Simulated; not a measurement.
# Zn5Y, r2SCAN: a self-consistent calculation at fixed positions

Program: an electronic-structure code (development build), plane waves with its own PAW datasets. The cell is a known structure type with other elements put in, at an estimated volume, with no exact symmetry. It was generated, and needn't be a real material.

## Input

Lengths are in Å, energies in eV and positions fractional. Keys for the starting density, mixing and convergence are left out.

```yaml
crystal:
  lattice:
    - [2.68929987, 4.58696251, -0.0236855]
    - [-2.64788848, 4.56305367, 0.07816395]
    - [-0.08607622, 0.0265818, 4.38842243]
  atoms:
    - { symbol: Zn, position: [0.561695, 0.487099, 0.549015] }
    - { symbol: Zn, position: [0.554855, 0.93417, 0.471643] }
    - { symbol: Zn, position: [0.922083, 0.481406, 0.473114] }
    - { symbol: Zn, position: [0.266703, 0.343597, 0.914643] }
    - { symbol: Zn, position: [0.721607, 0.660013, 0.035252] }
    - { symbol: "Y", position: [0.005332, 0.929774, 0.969881] }
kpoints:
  mp_grid: { grid: [4, 4, 4], shift: [0.5, 0.0, 0.0] }
magnetization:
  spin_polarized: false
scf:
  occupations: { method: gaussian, width: 0.0452 }
  lower_state_search: "off"
hamiltonian:
  pseudopotentials: { kind: paw }
  xc: r2scan
basis:
  ecutwfc: 500
```

## Result

- Free energy: -20486.1573 eV per cell, -3414.3596 eV per atom (its zero depends on the PAW datasets)
- Energy extrapolated to zero smearing: -20486.1563 eV per cell
- Valence electrons: 71
- k-points at the start of the run: 32
- Spin: not polarised

Electrons near each atom are the smooth valence density's integral over a sphere (radii in Å: Zn 1.40, Y 1.40). The spheres may overlap, only waves up to 11 Å⁻¹ are summed, and the values aren't ionic charges.

| Atom | Electrons |
|---|---|
| Zn 1 | 11.83 |
| Zn 2 | 11.54 |
| Zn 3 | 12.17 |
| Zn 4 | 11.36 |
| Zn 5 | 11.79 |
| Y 6 | 8.87 |

Long-wave Fourier components of the smooth valence density, as its integral over the cell times exp(-iG·r), in electrons:

| h k l | d, Å | Re | Im |
|---|---|---|---|
| 1 0 0 | 4.627 | -5.21 | 11.7 |
| 0 1 0 | 4.589 | -15.1 | 5.47 |
| 1 1 0 | 4.575 | -17.1 | -6.86 |
| 0 0 1 | 4.386 | -3.71 | 3.89 |
| 0 1 1 | 3.235 | 10.8 | -1.55 |
| 1 0 -1 | 3.228 | 4.81 | -8.09 |
| 1 1 1 | 3.185 | -4.12 | 13.5 |
| 1 1 -1 | 3.147 | 5.24 | 5.00 |
| 1 0 1 | 3.140 | 17.8 | -10.7 |
| 0 1 -1 | 3.110 | -0.50 | 4.55 |
| 1 -1 0 | 2.667 | 12.2 | -2.36 |
| 2 1 0 | 2.658 | 14.0 | -1.75 |
| 1 2 0 | 2.637 | 9.16 | 6.68 |
| 1 -1 -1 | 2.319 | 21.3 | -6.92 |

This state isn't known to be the ground state.
